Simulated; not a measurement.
# C2Cl2O4Pb2, PBE: a self-consistent calculation at fixed positions

Program: an electronic-structure code (development build), plane waves with its own PAW datasets. The cell is a slab in vacuum. It was generated, and needn't be a real material.

## Input

Lengths are in Å, energies in eV and positions fractional. Keys for the starting density, mixing and convergence are left out.

```yaml
crystal:
  lattice:
    - [9.371683, 0.0, 0.0]
    - [-0.203653, 5.743158, 0.0]
    - [0.0, 0.0, 11.94661]
  atoms:
    - { symbol: C, position: [0.527277, 0.248761, 0.178332] }
    - { symbol: C, position: [0.523052, 0.015606, 0.171056] }
    - { symbol: Cl, position: [0.870773, 0.133544, 0.06199] }
    - { symbol: Cl, position: [0.127649, 0.679384, 0.048573] }
    - { symbol: O, position: [0.636368, 0.375864, 0.203679] }
    - { symbol: O, position: [0.415754, 0.401619, 0.149873] }
    - { symbol: O, position: [0.404892, 0.897795, 0.146611] }
    - { symbol: O, position: [0.635374, 0.91923, 0.201165] }
    - { symbol: Pb, position: [0.784585, 0.623026, 0.05198] }
    - { symbol: Pb, position: [0.223749, 0.162808, 0.048759] }
kpoints:
  mp_grid: { grid: [2, 3, 1], shift: [0.5, 0.0, 0.0] }
magnetization:
  spin_polarized: false
scf:
  occupations: { method: fermi_dirac }
  lower_state_search: "off"
hamiltonian:
  pseudopotentials: { kind: paw }
  xc: pbe
basis:
  ecutwfc: 420
```

## Result

- Free energy: -28741.0969 eV per cell, -2874.1097 eV per atom (its zero depends on the PAW datasets)
- Energy extrapolated to zero smearing: -28741.0931 eV per cell
- Valence electrons: 74
- k-points at the start of the run: 3
- Spin: not polarised

Electrons near each atom are the smooth valence density's integral over a sphere (radii in Å: C 1.06, Cl 1.28, O 0.95, Pb 1.40). The spheres may overlap, only waves up to 11 Å⁻¹ are summed, and the values aren't ionic charges.

| Atom | Electrons |
|---|---|
| C 1 | 5.29 |
| C 2 | 5.73 |
| Cl 3 | 6.14 |
| Cl 4 | 6.14 |
| O 5 | 5.87 |
| O 6 | 5.65 |
| O 7 | 5.82 |
| O 8 | 5.89 |
| Pb 9 | 11.63 |
| Pb 10 | 11.71 |

Long-wave Fourier components of the smooth valence density, as its integral over the cell times exp(-iG·r), in electrons:

| h k l | d, Å | Re | Im |
|---|---|---|---|
| 0 0 1 | 11.947 | 51.6 | -40.7 |
| 1 0 0 | 9.366 | -11.0 | 3.59 |
| 1 0 1 | 7.371 | 6.44 | 16.0 |
| 1 0 -1 | 7.371 | -3.51 | -18.1 |
| 0 0 2 | 5.973 | 11.0 | -43.7 |
| 0 1 0 | 5.743 | 3.34 | -5.43 |
| 0 1 1 | 5.176 | -3.42 | -5.72 |
| 0 1 -1 | 5.176 | 5.70 | 0.97 |
| 1 0 2 | 5.036 | 22.1 | 4.14 |
| 1 0 -2 | 5.036 | 20.9 | -17.3 |
| 1 -1 0 | 4.975 | 4.38 | -12.0 |
| 1 1 0 | 4.820 | -10.5 | -2.50 |
| 2 0 0 | 4.683 | -10.7 | -1.76 |
| 1 -1 1 | 4.593 | 1.52 | -8.08 |

This state isn't known to be the ground state.
